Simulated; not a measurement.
# Be3F6, PBE0: a self-consistent calculation at fixed positions

Program: an electronic-structure code (development build), plane waves with its own PAW datasets. The cell matches entry 1531931 of the Crystallography Open Database, at 0.973 times its volume per atom.

## Input

Lengths are in Å, energies in eV and positions fractional. Keys for the starting density, mixing and convergence are left out.

```yaml
crystal:
  lattice:
    - [2.427393, 4.204364, 0.0]
    - [-2.427393, 4.204364, 0.0]
    - [0.0, 0.0, 5.330357]
  atoms:
    - { symbol: Be, position: [0.5, 0.5, 0.0] }
    - { symbol: Be, position: [0.5, 0.0, 0.33333] }
    - { symbol: Be, position: [0.0, 0.5, 0.66667] }
    - { symbol: F, position: [0.211, 0.211, 0.5] }
    - { symbol: F, position: [0.789, 0.422, 0.83333] }
    - { symbol: F, position: [0.578, 0.211, 0.16667] }
    - { symbol: F, position: [0.789, 0.789, 0.5] }
    - { symbol: F, position: [0.211, 0.578, 0.83333] }
    - { symbol: F, position: [0.422, 0.789, 0.16667] }
kpoints:
  mp_grid: { grid: [3, 3, 2], shift: [0, 0, 0] }
magnetization:
  spin_polarized: false
scf:
  occupations: { method: fermi_dirac }
hamiltonian:
  pseudopotentials: { kind: paw }
  xc: pbe0
basis:
  ecutwfc: 420
```

## Result

The hybrid ran on the mesh above. Its free energy and density were then corrected to a 4×4×4 mesh, by adding the change that a PBE run showed between the two meshes.

- Free energy: -5141.5989 eV per cell, -571.2888 eV per atom (its zero depends on the PAW datasets)
- Valence electrons: 48
- k-points at the start of the run: 6
- Spin: not polarised

Electrons near each atom are the smooth valence density's integral over a sphere (radii in Å: Be 1.31, F 0.96). The spheres may overlap, only waves up to 11 Å⁻¹ are summed, and the values aren't ionic charges.

| Atom | Electrons |
|---|---|
| Be 1 | 5.95 |
| Be 2 | 5.95 |
| Be 3 | 5.95 |
| F 4 | 6.87 |
| F 5 | 6.87 |
| F 6 | 6.87 |
| F 7 | 6.87 |
| F 8 | 6.87 |
| F 9 | 6.87 |

Long-wave Fourier components of the smooth valence density, as its integral over the cell times exp(-iG·r), in electrons:

| h k l | d, Å | Re | Im |
|---|---|---|---|
| 0 1 0 | 4.204 | -5.77 | 0.00 |
| 1 0 0 | 4.204 | -5.77 | 0.00 |
| 1 1 0 | 4.204 | -5.77 | 0.00 |
| 0 1 1 | 3.301 | -7.04 | -12.2 |
| 0 1 -1 | 3.301 | -7.04 | 12.2 |
| 1 0 1 | 3.301 | -7.04 | 12.2 |
| 1 0 -1 | 3.301 | -7.04 | -12.2 |
| 1 1 1 | 3.301 | 14.1 | 0.00 |
| 1 1 -1 | 3.301 | 14.1 | 0.00 |
| 1 2 0 | 2.427 | -3.43 | 0.00 |
| 2 1 0 | 2.427 | -3.43 | 0.00 |
| 1 -1 0 | 2.427 | -3.43 | 0.00 |
| 0 1 2 | 2.251 | 4.96 | -8.60 |
| 0 1 -2 | 2.251 | 4.96 | 8.60 |

This state isn't known to be the ground state.
